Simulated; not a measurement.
# Cr2P2, PBE +U: a self-consistent calculation at fixed positions

Program: an electronic-structure code (development build), plane waves with its own PAW datasets. The cell is a known structure type with other elements put in, at an estimated volume. It was generated, and needn't be a real material.

## Input

Lengths are in Å, energies in eV and positions fractional. Keys for the starting density, mixing and convergence are left out.

```yaml
crystal:
  lattice:
    - [5.10731693, 2.55365846, 2.55365846]
    - [2.55365846, 5.10731693, 2.55365846]
    - [2.55365846, 2.55365846, 5.10731693]
  atoms:
    - { symbol: Cr, position: [0.0, 0.0, 0.0], spin: 3.0 }
    - { symbol: Cr, position: [0.5, 0.5, 0.5], spin: -3.0 }
    - { symbol: P, position: [0.25, 0.25, 0.25] }
    - { symbol: P, position: [0.75, 0.75, 0.75] }
kpoints:
  mp_grid: { grid: [6, 6, 6], shift: [0.5, 0.5, 0.5] }
magnetization:
  spin_polarized: true
scf:
  occupations: { method: fermi_dirac, width: 0.0303 }
hamiltonian:
  pseudopotentials: { kind: paw }
  xc: pbe
  hubbard:
    projectors: all-electron-ortho-atomic
    sites: [{ species: Cr, l: d, u_eff: 6.03 }]
basis:
  ecutwfc: 420
```

## Result

- Free energy: -8261.0828 eV per cell, -2065.2707 eV per atom (its zero depends on the PAW datasets)
- Energy extrapolated to zero smearing: -8261.0811 eV per cell
- Valence electrons: 38
- k-points at the start of the run: 28
- Spin: collinear
- Total spin moment of the cell: about 0.0 μB

Electrons near each atom are the smooth valence density's integral over a sphere (radii in Å: Cr 1.40, P 1.39). The spheres may overlap, only waves up to 11 Å⁻¹ are summed, and the values aren't ionic charges. The spin moments are the program's own, from other spheres that don't overlap.

| Atom | Electrons | Spin moment, μB |
|---|---|---|
| Cr 1 | 13.17 | 3.65 |
| Cr 2 | 13.17 | -3.65 |
| P 3 | 4.60 | 0.00 |
| P 4 | 4.60 | 0.00 |

Long-wave Fourier components of the smooth valence density, as the integral over the cell of the density times exp(-iG·r), in electrons:

| h k l | d, Å | Re | Im |
|---|---|---|---|
| 0 1 1 | 2.949 | 15.1 | 0.00 |
| 1 1 0 | 2.949 | 15.1 | 0.00 |
| 1 0 1 | 2.949 | 15.1 | 0.00 |
| 2 2 2 | 2.949 | 15.1 | 0.00 |
| 1 1 2 | 2.554 | 19.0 | 0.00 |
| 1 2 1 | 2.554 | 19.0 | 0.00 |
| 2 1 1 | 2.554 | 19.0 | 0.00 |
| 1 0 -1 | 1.806 | 12.0 | 0.00 |
| 0 1 -1 | 1.806 | 12.0 | 0.00 |
| 1 -1 0 | 1.806 | 12.0 | 0.00 |
| 2 3 3 | 1.806 | 12.0 | 0.00 |
| 3 2 3 | 1.806 | 12.0 | 0.00 |
| 3 3 2 | 1.806 | 12.0 | 0.00 |
| 0 0 2 | 1.540 | 9.84 | 0.00 |

This state isn't known to be the ground state.
